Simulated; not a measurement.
# Cu2La2Se2O2, r2SCAN +U: a self-consistent calculation at fixed positions

Program: an electronic-structure code (development build), plane waves with its own PAW datasets. The cell matches entry 1532344 of the Crystallography Open Database, at 0.997 times its volume per atom.

## Input

Lengths are in Å, energies in eV and positions fractional. Keys for the starting density, mixing and convergence are left out.

```yaml
crystal:
  lattice:
    - [4.06320821, 0.0, 0.0]
    - [0.0, 4.06320821, 0.0]
    - [0.0, 0.0, 8.7890385]
  atoms:
    - { symbol: Cu, position: [0.25, 0.75, 0.5] }
    - { symbol: Cu, position: [0.75, 0.25, 0.5] }
    - { symbol: La, position: [0.25, 0.25, 0.1398] }
    - { symbol: La, position: [0.75, 0.75, 0.8602] }
    - { symbol: Se, position: [0.25, 0.25, 0.6698] }
    - { symbol: Se, position: [0.75, 0.75, 0.3302] }
    - { symbol: O, position: [0.25, 0.75, 0.0] }
    - { symbol: O, position: [0.75, 0.25, 0.0] }
kpoints:
  mp_grid: { grid: [5, 5, 2], shift: [0.0, 0.0, 0.5] }
magnetization:
  spin_polarized: true
scf:
  occupations: { method: cold, width: 0.0365 }
hamiltonian:
  pseudopotentials: { kind: paw }
  xc: r2scan
  hubbard:
    projectors: all-electron-ortho-atomic
    sites: [{ species: Cu, l: d, u_eff: 3.94 }]
basis:
  ecutwfc: 500
```

## Result

- Free energy: -37897.3159 eV per cell, -4737.1645 eV per atom (its zero depends on the PAW datasets)
- Energy extrapolated to zero smearing: -37897.3159 eV per cell
- Valence electrons: 104
- k-points at the start of the run: 6
- Spin: collinear, with every site's spin moment under 0.01 μB

Electrons near each atom are the smooth valence density's integral over a sphere (radii in Å: Cu 1.40, La 1.40, Se 1.40, O 0.95). The spheres may overlap, only waves up to 11 Å⁻¹ are summed, and the values aren't ionic charges.

| Atom | Electrons |
|---|---|
| Cu 1 | 18.49 |
| Cu 2 | 18.49 |
| La 3 | 8.27 |
| La 4 | 8.27 |
| Se 5 | 15.19 |
| Se 6 | 15.19 |
| O 7 | 5.75 |
| O 8 | 5.75 |

Long-wave Fourier components of the smooth valence density, as its integral over the cell times exp(-iG·r), in electrons:

| h k l | d, Å | Re | Im |
|---|---|---|---|
| 0 0 1 | 8.789 | -27.5 | 0.00 |
| 0 0 2 | 4.394 | 27.6 | 0.00 |
| 0 1 1 | 3.688 | 13.3 | 0.00 |
| 0 1 -1 | 3.688 | -13.3 | 0.00 |
| 1 0 1 | 3.688 | 13.3 | 0.00 |
| 1 0 -1 | 3.688 | -13.3 | 0.00 |
| 0 1 2 | 2.983 | -26.2 | 0.00 |
| 0 1 -2 | 2.983 | 26.2 | 0.00 |
| 1 0 2 | 2.983 | -26.2 | 0.00 |
| 1 0 -2 | 2.983 | 26.2 | 0.00 |
| 0 0 3 | 2.930 | -5.25 | 0.00 |
| 1 1 0 | 2.873 | 8.96 | 0.00 |
| 1 -1 0 | 2.873 | -8.96 | 0.00 |
| 1 1 1 | 2.731 | -13.9 | 0.00 |

This state isn't known to be the ground state.
